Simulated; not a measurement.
# AgCs2Cl6, PBE: a self-consistent calculation at fixed positions

Program: an electronic-structure code (development build), plane waves with its own PAW datasets. The cell is a crystal's, with a point defect. It was generated, and needn't be a real material.

## Input

Lengths are in Å, energies in eV and positions fractional. Keys for the starting density, mixing and convergence are left out.

```yaml
crystal:
  lattice:
    - [-0.358423, 5.368588, 5.421879]
    - [5.160508, -0.284407, 5.347863]
    - [5.000516, 5.134581, -0.124415]
  atoms:
    - { symbol: Ag, position: [0.499361, 0.497727, 0.503406] }
    - { symbol: Cs, position: [0.755023, 0.76429, 0.744685] }
    - { symbol: Cs, position: [0.217126, 0.250603, 0.27587] }
    - { symbol: Cl, position: [0.782226, 0.71714, 0.274751] }
    - { symbol: Cl, position: [0.232052, 0.243407, 0.767025] }
    - { symbol: Cl, position: [0.254191, 0.760847, 0.741092] }
    - { symbol: Cl, position: [0.738755, 0.262113, 0.22287] }
    - { symbol: Cl, position: [0.745273, 0.259975, 0.758071] }
    - { symbol: Cl, position: [0.260186, 0.733244, 0.261365] }
kpoints:
  mp_grid: { grid: [3, 3, 3], shift: [0.0, 0.5, 0.5] }
magnetization:
  spin_polarized: false
scf:
  occupations: { method: fermi_dirac }
  lower_state_search: "off"
hamiltonian:
  pseudopotentials: { kind: paw }
  xc: pbe
basis:
  ecutwfc: 420
```

## Result

- Free energy: -25417.1984 eV per cell, -2824.1332 eV per atom (its zero depends on the PAW datasets)
- Energy extrapolated to zero smearing: -25417.0534 eV per cell
- Valence electrons: 79
- k-points at the start of the run: 14
- Spin: not polarised

Electrons near each atom are the smooth valence density's integral over a sphere (radii in Å: Ag 1.40, Cs 1.40, Cl 1.28). The spheres may overlap, only waves up to 11 Å⁻¹ are summed, and the values aren't ionic charges.

| Atom | Electrons |
|---|---|
| Ag 1 | 17.70 |
| Cs 2 | 6.68 |
| Cs 3 | 6.68 |
| Cl 4 | 6.06 |
| Cl 5 | 6.04 |
| Cl 6 | 6.04 |
| Cl 7 | 6.03 |
| Cl 8 | 6.04 |
| Cl 9 | 6.06 |

Long-wave Fourier components of the smooth valence density, as its integral over the cell times exp(-iG·r), in electrons:

| h k l | d, Å | Re | Im |
|---|---|---|---|
| 1 0 0 | 6.453 | -14.7 | -0.02 |
| 0 1 0 | 6.334 | -18.5 | -0.41 |
| 0 0 1 | 6.079 | -17.8 | 0.56 |
| 1 1 1 | 5.893 | -14.8 | 0.08 |
| 1 1 0 | 5.444 | 15.6 | -1.63 |
| 1 0 1 | 5.374 | 15.0 | -0.11 |
| 0 1 1 | 5.239 | 15.5 | 0.23 |
| 1 -1 0 | 3.948 | 14.0 | -0.98 |
| 1 0 -1 | 3.848 | 13.8 | 2.14 |
| 0 1 -1 | 3.848 | 14.2 | -4.10 |
| 2 1 1 | 3.802 | 13.9 | 2.87 |
| 1 2 1 | 3.705 | 13.6 | -1.31 |
| 1 1 2 | 3.581 | 13.3 | -3.10 |
| 2 0 1 | 3.329 | -12.1 | -0.77 |

This state isn't known to be the ground state.
